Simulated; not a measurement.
# Ba3In2Cl2O5, PBE with spin-orbit coupling: a self-consistent calculation at fixed positions

Program: an electronic-structure code (development build), plane waves with its own PAW datasets. The cell matches entry 2002522 of the Crystallography Open Database, at 0.977 times its volume per atom.

## Input

Lengths are in Å, energies in eV and positions fractional. Keys for the starting density, mixing and convergence are left out.

```yaml
crystal:
  lattice:
    - [0.0, 4.203146, 0.0]
    - [4.203146, 0.0, 0.0]
    - [2.101573, 2.101573, -12.36812]
  atoms:
    - { symbol: Ba, position: [0.5, 0.5, 0.0] }
    - { symbol: Ba, position: [0.3386, 0.3386, 0.3228] }
    - { symbol: Ba, position: [0.6614, 0.6614, 0.6772] }
    - { symbol: In, position: [0.0822, 0.0822, 0.8356] }
    - { symbol: In, position: [0.9178, 0.9178, 0.1644] }
    - { symbol: Cl, position: [0.2053, 0.2053, 0.5894] }
    - { symbol: Cl, position: [0.7947, 0.7947, 0.4106] }
    - { symbol: O, position: [0.594, 0.094, 0.812] }
    - { symbol: O, position: [0.094, 0.594, 0.812] }
    - { symbol: O, position: [0.406, 0.906, 0.188] }
    - { symbol: O, position: [0.906, 0.406, 0.188] }
    - { symbol: O, position: [0.0, 0.0, 0.0] }
kpoints:
  mp_grid: { grid: [4, 4, 2], shift: [0.5, 0.5, 0.0] }
magnetization:
  noncollinear: true
  spin_orbit: true
scf:
  occupations: { method: fermi_dirac }
hamiltonian:
  pseudopotentials: { kind: paw_fr }
  xc: pbe
basis:
  ecutwfc: 420
```

## Result

- Free energy: -34072.4320 eV per cell, -2839.3693 eV per atom (its zero depends on the PAW datasets)
- Energy extrapolated to zero smearing: -34072.4320 eV per cell
- Valence electrons: 100
- k-points at the start of the run: 12
- Spin: spinor wavefunctions, with every site's spin moment under 0.01 μB

Electrons near each atom are the smooth valence density's integral over a sphere (radii in Å: Ba 1.40, In 1.40, Cl 1.28, O 0.95). The spheres may overlap, only waves up to 11 Å⁻¹ are summed, and the values aren't ionic charges.

| Atom | Electrons |
|---|---|
| Ba 1 | 7.34 |
| Ba 2 | 7.43 |
| Ba 3 | 7.43 |
| In 4 | 11.81 |
| In 5 | 11.81 |
| Cl 6 | 6.26 |
| Cl 7 | 6.26 |
| O 8 | 5.68 |
| O 9 | 5.68 |
| O 10 | 5.68 |
| O 11 | 5.68 |
| O 12 | 5.71 |

Long-wave Fourier components of the smooth valence density, as its integral over the cell times exp(-iG·r), in electrons:

| h k l | d, Å | Re | Im |
|---|---|---|---|
| 0 0 1 | 12.368 | 17.4 | 0.00 |
| 0 0 2 | 6.184 | -17.6 | 0.00 |
| 0 1 0 | 4.144 | 13.1 | 0.00 |
| 0 1 1 | 4.144 | 13.1 | 0.00 |
| 1 0 0 | 4.144 | 13.1 | 0.00 |
| 1 0 1 | 4.144 | 13.1 | 0.00 |
| 0 0 3 | 4.123 | -15.7 | 0.00 |
| 0 1 2 | 3.745 | 3.56 | 0.00 |
| 0 1 -1 | 3.745 | 3.56 | 0.00 |
| 1 0 2 | 3.745 | 3.56 | 0.00 |
| 1 0 -1 | 3.745 | 3.56 | 0.00 |
| 0 1 3 | 3.203 | -7.53 | 0.00 |
| 0 1 -2 | 3.203 | -7.53 | 0.00 |
| 1 0 3 | 3.203 | -7.53 | 0.00 |

This state isn't known to be the ground state.
